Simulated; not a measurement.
# Cu5Li, PBE: a self-consistent calculation at fixed positions

Program: an electronic-structure code (development build), plane waves with its own PAW datasets. The cell is a known structure type with other elements put in, at an estimated volume. It was generated, and needn't be a real material.

## Input

Lengths are in Å, energies in eV and positions fractional. Keys for the starting density, mixing and convergence are left out.

```yaml
crystal:
  lattice:
    - [4.738107, 0.0, 0.0]
    - [-2.369053, 4.103323, 0.0]
    - [0.0, 0.0, 3.852655]
  atoms:
    - { symbol: Cu, position: [0.5, 0.0, 0.5] }
    - { symbol: Cu, position: [0.5, 0.5, 0.5] }
    - { symbol: Cu, position: [0.0, 0.5, 0.5] }
    - { symbol: Li, position: [0.0, 0.0, 0.0] }
    - { symbol: Cu, position: [0.3333, 0.6667, 0.0] }
    - { symbol: Cu, position: [0.6666, 0.3333, 0.0] }
kpoints:
  mp_grid: { grid: [5, 5, 5], shift: [0.0, 0.0, 0.0] }
magnetization:
  spin_polarized: false
scf:
  occupations: { method: tetrahedron }
  lower_state_search: "off"
hamiltonian:
  pseudopotentials: { kind: paw }
  xc: pbe
basis:
  ecutwfc: 420
```

## Result

- Free energy: -33329.9762 eV per cell, -5554.9960 eV per atom (its zero depends on the PAW datasets)
- Valence electrons: 98
- k-points at the start of the run: 27
- Spin: not polarised

Electrons near each atom are the smooth valence density's integral over a sphere (radii in Å: Cu 1.40, Li 1.40). The spheres may overlap, only waves up to 11 Å⁻¹ are summed, and the values aren't ionic charges.

| Atom | Electrons |
|---|---|
| Cu 1 | 18.90 |
| Cu 2 | 18.89 |
| Cu 3 | 18.89 |
| Li 4 | 2.72 |
| Cu 5 | 18.85 |
| Cu 6 | 18.85 |

Long-wave Fourier components of the smooth valence density, as its integral over the cell times exp(-iG·r), in electrons:

| h k l | d, Å | Re | Im |
|---|---|---|---|
| 0 1 0 | 4.103 | -30.4 | 0.00 |
| 1 -1 0 | 4.103 | -30.5 | -0.01 |
| 1 0 0 | 4.103 | -30.5 | -0.01 |
| 0 0 1 | 3.853 | -13.9 | 0.00 |
| 0 1 1 | 2.809 | 1.81 | 0.00 |
| 0 1 -1 | 2.809 | 1.81 | 0.00 |
| 1 0 1 | 2.809 | 1.80 | 0.00 |
| 1 0 -1 | 2.809 | 1.80 | 0.00 |
| 1 -1 1 | 2.809 | 1.80 | 0.00 |
| 1 -1 -1 | 2.809 | 1.80 | 0.00 |
| 1 1 0 | 2.369 | 14.5 | 0.01 |
| 1 -2 0 | 2.369 | 14.5 | 0.01 |
| 2 -1 0 | 2.369 | 14.5 | 0.02 |
| 0 2 0 | 2.052 | 24.6 | 0.00 |

This state isn't known to be the ground state.
